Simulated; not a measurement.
# O8CoW2H2, RPBE: a self-consistent calculation at fixed positions

Program: an electronic-structure code (development build), plane waves with its own PAW datasets. The cell is a known structure type with other elements put in, at an estimated volume. It was generated, and needn't be a real material.

## Input

Lengths are in Å, energies in eV and positions fractional. Keys for the starting density, mixing and convergence are left out.

```yaml
crystal:
  lattice:
    - [4.762108, 0.0, 0.0]
    - [2.346212, 4.922751, 0.0]
    - [-0.145017, 2.150253, 5.267945]
  atoms:
    - { symbol: O, position: [0.033, 0.2413, 0.9237] }
    - { symbol: O, position: [0.967, 0.7587, 0.0763] }
    - { symbol: Co, position: [0.5, 0.0, 0.0] }
    - { symbol: W, position: [0.7374, 0.5335, 0.6644] }
    - { symbol: W, position: [0.2626, 0.4665, 0.3356] }
    - { symbol: O, position: [0.5492, 0.2783, 0.6668] }
    - { symbol: O, position: [0.4508, 0.7217, 0.3332] }
    - { symbol: O, position: [0.9554, 0.726, 0.5409] }
    - { symbol: O, position: [0.0446, 0.274, 0.4591] }
    - { symbol: O, position: [0.4868, 0.7506, 0.8065] }
    - { symbol: O, position: [0.5132, 0.2494, 0.1935] }
    - { symbol: H, position: [0.977, 0.074, 0.257] }
    - { symbol: H, position: [0.023, 0.926, 0.743] }
kpoints:
  mp_grid: { grid: [4, 4, 4], shift: [0.0, 0.0, 0.0] }
magnetization:
  spin_polarized: false
scf:
  occupations: { method: gaussian, width: 0.0282 }
  lower_state_search: "off"
hamiltonian:
  pseudopotentials: { kind: paw }
  xc: rpbe
basis:
  ecutwfc: 420
```

## Result

- Free energy: -30505.1444 eV per cell, -2346.5496 eV per atom (its zero depends on the PAW datasets)
- Energy extrapolated to zero smearing: -30505.1428 eV per cell
- Valence electrons: 95
- k-points at the start of the run: 36
- Spin: not polarised

Electrons near each atom are the smooth valence density's integral over a sphere (radii in Å: O 0.95, Co 1.39, W 1.40, H 0.66). The spheres may overlap, only waves up to 11 Å⁻¹ are summed, and the values aren't ionic charges.

| Atom | Electrons |
|---|---|
| O 1 | 5.80 |
| O 2 | 5.80 |
| Co 3 | 16.83 |
| W 4 | 14.35 |
| W 5 | 14.35 |
| O 6 | 5.83 |
| O 7 | 5.83 |
| O 8 | 5.82 |
| O 9 | 5.82 |
| O 10 | 5.84 |
| O 11 | 5.84 |
| H 12 | 0.34 |
| H 13 | 0.34 |

Long-wave Fourier components of the smooth valence density, as its integral over the cell times exp(-iG·r), in electrons:

| h k l | d, Å | Re | Im |
|---|---|---|---|
| 0 0 1 | 5.268 | 1.37 | 0.00 |
| 0 1 0 | 4.558 | -6.68 | 0.00 |
| 0 1 1 | 4.356 | 24.2 | 0.00 |
| 1 1 0 | 4.224 | -15.7 | 0.00 |
| 1 0 0 | 4.215 | -14.5 | 0.00 |
| 1 0 -1 | 3.661 | 3.96 | 0.00 |
| 1 1 1 | 3.574 | 6.10 | 0.00 |
| 1 1 -1 | 3.074 | -26.8 | 0.00 |
| 1 0 1 | 3.015 | -24.9 | 0.00 |
| 0 1 -1 | 2.941 | 23.6 | 0.00 |
| 0 1 2 | 2.781 | 18.1 | 0.00 |
| 1 -1 -1 | 2.676 | -21.0 | 0.00 |
| 1 2 1 | 2.646 | -20.8 | 0.00 |
| 0 0 2 | 2.634 | 6.47 | 0.00 |

This state isn't known to be the ground state.
